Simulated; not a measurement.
# Co3B2Ho, PBE +U: a self-consistent calculation at fixed positions

Program: an electronic-structure code (development build), plane waves with its own PAW datasets. The cell is a known structure type with other elements put in, then strained and with its atoms displaced. It was generated, and needn't be a real material.

## Input

Lengths are in Å, energies in eV and positions fractional. Keys for the starting density, mixing and convergence are left out.

```yaml
crystal:
  lattice:
    - [2.493841, 4.298423, 0.018014]
    - [-2.472214, 4.285937, 0.011387]
    - [0.004108, 0.010522, 3.074234]
  atoms:
    - { symbol: Co, position: [0.51568, 0.478998, 0.498489] }
    - { symbol: Co, position: [0.493769, 0.014503, 0.523653] }
    - { symbol: Co, position: [0.018392, 0.496554, 0.515716] }
    - { symbol: B, position: [0.348785, 0.294945, 0.020534] }
    - { symbol: B, position: [0.644903, 0.626285, 0.964963] }
    - { symbol: Ho, position: [0.05226, 0.9614, 0.038712] }
kpoints:
  mp_grid: { grid: [4, 4, 6], shift: [0.0, 0.5, 0.5] }
magnetization:
  spin_polarized: true
scf:
  occupations: { method: fermi_dirac }
hamiltonian:
  pseudopotentials: { kind: paw }
  xc: pbe
  hubbard:
    projectors: atomic
    sites:
      - { species: Co, l: d, u_eff: 1.28 }
      - { species: Ho, l: f, u_eff: 6.78 }
basis:
  ecutwfc: 420
```

## Result

- Free energy: -27008.6490 eV per cell, -4501.4415 eV per atom (its zero depends on the PAW datasets)
- Energy extrapolated to zero smearing: -27008.5922 eV per cell
- Valence electrons: 78
- k-points at the start of the run: 48
- Spin: collinear
- Total spin moment of the cell: about 3.8 μB

Electrons near each atom are the smooth valence density's integral over a sphere (radii in Å: Co 1.39, B 1.15, Ho 1.40). The spheres may overlap, only waves up to 11 Å⁻¹ are summed, and the values aren't ionic charges. The spin moments are the program's own, from other spheres that don't overlap.

| Atom | Electrons | Spin moment, μB |
|---|---|---|
| Co 1 | 17.62 | -0.04 |
| Co 2 | 17.49 | -0.06 |
| Co 3 | 17.27 | -0.20 |
| B 4 | 3.15 | 0.00 |
| B 5 | 3.06 | 0.00 |
| Ho 6 | 19.01 | 4.02 |

Long-wave Fourier components of the smooth valence density, as its integral over the cell times exp(-iG·r), in electrons:

| h k l | d, Å | Re | Im |
|---|---|---|---|
| 1 0 0 | 4.308 | -1.50 | -6.21 |
| 1 1 0 | 4.292 | 0.33 | 0.76 |
| 0 1 0 | 4.289 | -0.57 | -0.14 |
| 0 0 1 | 3.074 | -22.1 | -0.10 |
| 1 0 1 | 2.509 | 19.9 | -6.23 |
| 1 1 1 | 2.507 | 21.6 | -8.84 |
| 0 1 1 | 2.500 | 21.9 | 3.04 |
| 0 1 -1 | 2.497 | 20.8 | 7.38 |
| 1 0 -1 | 2.496 | 21.8 | 0.15 |
| 1 1 -1 | 2.491 | 21.7 | 2.49 |
| 2 1 0 | 2.485 | 1.19 | -1.08 |
| 1 -1 0 | 2.483 | 0.05 | -9.17 |
| 1 2 0 | 2.474 | 1.82 | 1.77 |
| 2 0 0 | 2.154 | 37.5 | -9.60 |

This state isn't known to be the ground state. An open f shell has many self-consistent states, and a run often ends in a higher one.
